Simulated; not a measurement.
# K2Fe4S6, PBE: a self-consistent calculation at fixed positions

Program: an electronic-structure code (development build), plane waves with its own PAW datasets. The cell matches entry 9000769 of the Crystallography Open Database, at 1.017 times its volume per atom.

## Input

Lengths are in Å, energies in eV and positions fractional. Keys for the starting density, mixing and convergence are left out.

```yaml
crystal:
  lattice:
    - [4.54986579, 5.54038802, 0.0]
    - [4.54986579, -5.54038802, 0.0]
    - [0.0, 0.0, -5.46144792]
  atoms:
    - { symbol: K, position: [0.6699, 0.3301, 0.75], spin: 0.0 }
    - { symbol: K, position: [0.3301, 0.6699, 0.25], spin: 0.0 }
    - { symbol: Fe, position: [0.8502, 0.8502, 0.0], spin: 4.0 }
    - { symbol: Fe, position: [0.1498, 0.1498, 0.5], spin: 4.0 }
    - { symbol: Fe, position: [0.1498, 0.1498, 0.0], spin: 4.0 }
    - { symbol: Fe, position: [0.8502, 0.8502, 0.5], spin: -4.0 }
    - { symbol: S, position: [0.1191, 0.8809, 0.75], spin: 0.0 }
    - { symbol: S, position: [0.8809, 0.1191, 0.25], spin: 0.0 }
    - { symbol: S, position: [0.6033, 0.8315, 0.75], spin: 0.0 }
    - { symbol: S, position: [0.3967, 0.1685, 0.25], spin: 0.0 }
    - { symbol: S, position: [0.8315, 0.6033, 0.25], spin: 0.0 }
    - { symbol: S, position: [0.1685, 0.3967, 0.75], spin: 0.0 }
kpoints:
  mp_grid: { grid: [3, 3, 4], shift: [0.5, 0.5, 0.0] }
magnetization:
  spin_polarized: true
scf:
  occupations: { method: fermi_dirac }
hamiltonian:
  pseudopotentials: { kind: paw }
  xc: pbe
total_charge: 1
basis:
  ecutwfc: 420
```

## Result

- Free energy: -26424.6809 eV per cell, -2202.0567 eV per atom (its zero depends on the PAW datasets)
- Energy extrapolated to zero smearing: -26424.5899 eV per cell
- Valence electrons: 117
- k-points at the start of the run: 14
- Spin: collinear
- Total spin moment of the cell: about 0.0 μB

Electrons near each atom are the smooth valence density's integral over a sphere (radii in Å: K 1.40, Fe 1.40, S 1.32). The spheres may overlap, only waves up to 11 Å⁻¹ are summed, and the values aren't ionic charges. The spin moments are the program's own, from other spheres that don't overlap.

| Atom | Electrons | Spin moment, μB |
|---|---|---|
| K 1 | 7.78 | 0.00 |
| K 2 | 7.78 | 0.00 |
| Fe 3 | 15.80 | 2.60 |
| Fe 4 | 15.80 | -2.60 |
| Fe 5 | 15.80 | 2.60 |
| Fe 6 | 15.80 | -2.60 |
| S 7 | 5.39 | 0.00 |
| S 8 | 5.39 | 0.00 |
| S 9 | 5.31 | 0.00 |
| S 10 | 5.31 | 0.00 |
| S 11 | 5.31 | 0.00 |
| S 12 | 5.31 | 0.00 |

Long-wave Fourier components of the smooth valence density, as its integral over the cell times exp(-iG·r), in electrons:

| h k l | d, Å | Re | Im |
|---|---|---|---|
| 0 1 0 | 7.032 | 31.8 | 0.00 |
| 1 0 0 | 7.032 | 31.8 | 0.00 |
| 1 -1 0 | 5.540 | 52.4 | 0.00 |
| 1 1 0 | 4.550 | -10.5 | 0.00 |
| 0 1 1 | 4.313 | 3.76 | 0.00 |
| 0 1 -1 | 4.313 | -3.76 | 0.00 |
| 1 0 1 | 4.313 | -3.76 | 0.00 |
| 1 0 -1 | 4.313 | 3.76 | 0.00 |
| 1 -1 1 | 3.889 | 2.93 | 0.00 |
| 1 -1 -1 | 3.889 | -2.93 | 0.00 |
| 0 2 0 | 3.516 | -22.3 | 0.00 |
| 2 0 0 | 3.516 | -22.3 | 0.00 |
| 1 -2 0 | 3.422 | 37.2 | 0.00 |
| 2 -1 0 | 3.422 | 37.2 | 0.00 |

This state isn't known to be the ground state.
